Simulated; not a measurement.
# Cl8Be4, PBE: a self-consistent calculation at fixed positions

Program: an electronic-structure code (development build), plane waves with its own PAW datasets. The cell is a slab in vacuum. It was generated, and needn't be a real material.

## Input

Lengths are in Å, energies in eV and positions fractional. Keys for the starting density, mixing and convergence are left out.

```yaml
crystal:
  lattice:
    - [5.229092, 0.0, 0.0]
    - [-2.570249, -9.450688, 0.0]
    - [0.0, 0.0, 20.35275387]
  atoms:
    - { symbol: Cl, position: [0.33433, 0.191933, 0.48102062] }
    - { symbol: Cl, position: [0.570721, 0.666856, 0.61551263] }
    - { symbol: Cl, position: [0.942978, 0.302883, 0.38448737] }
    - { symbol: Cl, position: [0.168904, 0.78, 0.52153329] }
    - { symbol: Cl, position: [0.470435, 0.538012, 0.45896971] }
    - { symbol: Cl, position: [0.733703, 0.024628, 0.59034921] }
    - { symbol: Cl, position: [0.76373, 0.939247, 0.41195803] }
    - { symbol: Cl, position: [0.991008, 0.416188, 0.54304002] }
    - { symbol: Be, position: [0.193298, 0.368758, 0.46190917] }
    - { symbol: Be, position: [0.452426, 0.847021, 0.59903554] }
    - { symbol: Be, position: [0.068457, 0.109965, 0.39285342] }
    - { symbol: Be, position: [0.310794, 0.602391, 0.53362964] }
kpoints:
  mp_grid: { grid: [4, 2, 1], shift: [0.0, 0.5, 0.0] }
magnetization:
  spin_polarized: false
scf:
  occupations: { method: fermi_dirac }
hamiltonian:
  pseudopotentials: { kind: paw }
  xc: pbe
basis:
  ecutwfc: 420
```

## Result

- Free energy: -9021.1853 eV per cell, -751.7654 eV per atom (its zero depends on the PAW datasets)
- Energy extrapolated to zero smearing: -9021.1853 eV per cell
- Valence electrons: 64
- k-points at the start of the run: 4
- Spin: not polarised

Electrons near each atom are the smooth valence density's integral over a sphere (radii in Å: Cl 1.28, Be 1.31). The spheres may overlap, only waves up to 11 Å⁻¹ are summed, and the values aren't ionic charges.

| Atom | Electrons |
|---|---|
| Cl 1 | 6.21 |
| Cl 2 | 6.26 |
| Cl 3 | 6.25 |
| Cl 4 | 6.24 |
| Cl 5 | 6.39 |
| Cl 6 | 6.22 |
| Cl 7 | 6.19 |
| Cl 8 | 6.27 |
| Be 9 | 2.67 |
| Be 10 | 2.07 |
| Be 11 | 1.69 |
| Be 12 | 2.45 |

Long-wave Fourier components of the smooth valence density, as its integral over the cell times exp(-iG·r), in electrons:

| h k l | d, Å | Re | Im |
|---|---|---|---|
| 0 0 1 | 20.353 | -55.9 | 0.20 |
| 0 0 2 | 10.176 | 35.7 | -0.36 |
| 0 1 0 | 9.451 | -1.47 | -0.46 |
| 0 1 1 | 8.572 | -5.96 | -0.15 |
| 0 1 -1 | 8.572 | 9.88 | 1.14 |
| 0 1 2 | 6.925 | 8.19 | 0.32 |
| 0 1 -2 | 6.925 | -14.7 | -1.52 |
| 0 0 3 | 6.784 | -13.0 | 0.42 |
| 0 1 3 | 5.511 | -4.30 | 0.05 |
| 0 1 -3 | 5.511 | 14.2 | 1.49 |
| 0 0 4 | 5.088 | -2.92 | -0.35 |
| 1 0 0 | 5.046 | 0.04 | 2.46 |
| 1 -1 0 | 5.034 | 1.81 | 18.0 |
| 1 0 1 | 4.897 | -0.65 | -4.92 |

This state isn't known to be the ground state.
